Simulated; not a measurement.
# Pb2Pd4Y2, r2SCAN +U: a self-consistent calculation at fixed positions

Program: an electronic-structure code (development build), plane waves with its own PAW datasets. The cell is disordered. It was generated, and needn't be a real material.

## Input

Lengths are in Å, energies in eV and positions fractional. Keys for the starting density, mixing and convergence are left out.

```yaml
crystal:
  lattice:
    - [4.963997, -0.234777, -0.060895]
    - [0.757184, 5.506845, -0.515704]
    - [-0.816933, 0.436991, 6.27394]
  atoms:
    - { symbol: Pb, position: [0.850579, 0.583954, 0.347004] }
    - { symbol: Pb, position: [0.485588, 0.876679, 0.040909] }
    - { symbol: Pd, position: [0.001918, 0.705399, 0.909235] }
    - { symbol: Pd, position: [0.952522, 0.061748, 0.202395] }
    - { symbol: Pd, position: [0.428318, 0.464248, 0.643031] }
    - { symbol: Pd, position: [0.5269, 0.351903, 0.047629] }
    - { symbol: "Y", position: [0.974432, 0.200946, 0.76313] }
    - { symbol: "Y", position: [0.451888, 0.955852, 0.50454] }
kpoints:
  mp_grid: { grid: [4, 3, 3], shift: [0.0, 0.5, 0.5] }
magnetization:
  spin_polarized: false
scf:
  occupations: { method: fermi_dirac, width: 0.0583 }
  lower_state_search: "off"
hamiltonian:
  pseudopotentials: { kind: paw }
  xc: r2scan
  hubbard:
    projectors: all-electron-ortho-atomic
    sites: [{ species: Pd, l: d, u_eff: 2.1 }]
basis:
  ecutwfc: 500
```

## Result

- Free energy: -59504.2601 eV per cell, -7438.0325 eV per atom (its zero depends on the PAW datasets)
- Energy extrapolated to zero smearing: -59504.2389 eV per cell
- Valence electrons: 122
- k-points at the start of the run: 19
- Spin: not polarised

Electrons near each atom are the smooth valence density's integral over a sphere (radii in Å: Pb 1.40, Pd 1.40, Y 1.40). The spheres may overlap, only waves up to 11 Å⁻¹ are summed, and the values aren't ionic charges.

| Atom | Electrons |
|---|---|
| Pb 1 | 12.11 |
| Pb 2 | 12.29 |
| Pd 3 | 17.36 |
| Pd 4 | 17.45 |
| Pd 5 | 17.35 |
| Pd 6 | 17.43 |
| Y 7 | 8.83 |
| Y 8 | 8.90 |

Eigenvalues of the Hubbard occupation matrices (for one spin):

- Pd 3 4d: 0.94 0.94 0.95 0.96 0.97
- Pd 4 4d: 0.94 0.94 0.95 0.96 0.97
- Pd 5 4d: 0.93 0.94 0.95 0.96 0.96
- Pd 6 4d: 0.92 0.94 0.96 0.97 0.97

Long-wave Fourier components of the smooth valence density, as the integral over the cell of the density times exp(-iG·r), in electrons:

| h k l | d, Å | Re | Im |
|---|---|---|---|
| 0 0 1 | 6.273 | 20.4 | -2.49 |
| 0 1 0 | 5.558 | -5.65 | 0.97 |
| 1 0 0 | 4.900 | -3.09 | 6.83 |
| 0 1 -1 | 4.220 | 7.26 | 18.1 |
| 1 0 -1 | 4.157 | -9.71 | 10.8 |
| 0 1 1 | 4.103 | 5.09 | -13.3 |
| 1 1 0 | 3.841 | 13.6 | 9.84 |
| 1 0 1 | 3.622 | 18.5 | -2.74 |
| 1 -1 0 | 3.530 | 12.3 | -10.3 |
| 1 1 -1 | 3.484 | 18.8 | 10.8 |
| 1 -1 -1 | 3.192 | -0.17 | -9.42 |
| 0 0 2 | 3.137 | 6.45 | -10.2 |
| 1 1 1 | 3.101 | -2.65 | 12.3 |
| 1 -1 1 | 2.972 | -3.98 | -9.83 |

This state isn't known to be the ground state.
